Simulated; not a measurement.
# Ca2Ir2O6, PBE: a self-consistent calculation at fixed positions

Program: an electronic-structure code (development build), plane waves with its own PAW datasets. The cell matches entry 9010357 of the Crystallography Open Database, at 1.025 times its volume per atom.

## Input

Lengths are in Å, energies in eV and positions fractional. Keys for the starting density, mixing and convergence are left out.

```yaml
crystal:
  lattice:
    - [3.161929, 0.0, 0.0]
    - [1.580964, -4.98192, 0.0]
    - [0.0, 0.0, -7.358347]
  atoms:
    - { symbol: Ca, position: [0.25035, 0.4993, 0.75] }
    - { symbol: Ca, position: [0.74965, 0.5007, 0.25] }
    - { symbol: Ir, position: [0.0, 0.0, 0.0] }
    - { symbol: Ir, position: [0.0, 0.0, 0.5] }
    - { symbol: O, position: [0.92505, 0.1499, 0.75] }
    - { symbol: O, position: [0.07495, 0.8501, 0.25] }
    - { symbol: O, position: [0.62719, 0.74562, 0.94964] }
    - { symbol: O, position: [0.37281, 0.25438, 0.44964] }
    - { symbol: O, position: [0.37281, 0.25438, 0.05036] }
    - { symbol: O, position: [0.62719, 0.74562, 0.55036] }
kpoints:
  mp_grid: { grid: [6, 4, 3], shift: [0.5, 0.5, 0.5] }
magnetization:
  spin_polarized: false
scf:
  occupations: { method: fermi_dirac, width: 0.0896 }
  lower_state_search: "off"
hamiltonian:
  pseudopotentials: { kind: paw }
  xc: pbe
basis:
  ecutwfc: 420
```

## Result

- Free energy: -30910.9733 eV per cell, -3091.0973 eV per atom (its zero depends on the PAW datasets)
- Energy extrapolated to zero smearing: -30910.8909 eV per cell
- Valence electrons: 90
- k-points at the start of the run: 24
- Spin: not polarised

Electrons near each atom are the smooth valence density's integral over a sphere (radii in Å: Ca 1.40, Ir 1.40, O 0.95). The spheres may overlap, only waves up to 11 Å⁻¹ are summed, and the values aren't ionic charges.

| Atom | Electrons |
|---|---|
| Ca 1 | 8.59 |
| Ca 2 | 8.59 |
| Ir 3 | 16.35 |
| Ir 4 | 16.35 |
| O 5 | 5.74 |
| O 6 | 5.74 |
| O 7 | 5.68 |
| O 8 | 5.68 |
| O 9 | 5.68 |
| O 10 | 5.68 |

Long-wave Fourier components of the smooth valence density, as its integral over the cell times exp(-iG·r), in electrons:

| h k l | d, Å | Re | Im |
|---|---|---|---|
| 0 1 0 | 4.982 | 17.5 | 0.00 |
| 0 1 1 | 4.125 | 1.94 | 0.00 |
| 0 1 -1 | 4.125 | -1.94 | 0.00 |
| 0 0 2 | 3.679 | 16.0 | 0.00 |
| 1 0 0 | 3.014 | 15.1 | 0.00 |
| 1 1 0 | 3.014 | 15.1 | 0.00 |
| 0 1 2 | 2.960 | 24.8 | 0.00 |
| 0 1 -2 | 2.960 | 24.8 | 0.00 |
| 1 0 1 | 2.789 | 2.93 | 0.00 |
| 1 0 -1 | 2.789 | -2.93 | 0.00 |
| 1 1 1 | 2.789 | -2.93 | 0.00 |
| 1 1 -1 | 2.789 | 2.93 | 0.00 |
| 0 2 0 | 2.491 | 7.41 | 0.00 |
| 0 2 1 | 2.359 | 7.02 | 0.00 |

This state isn't known to be the ground state.
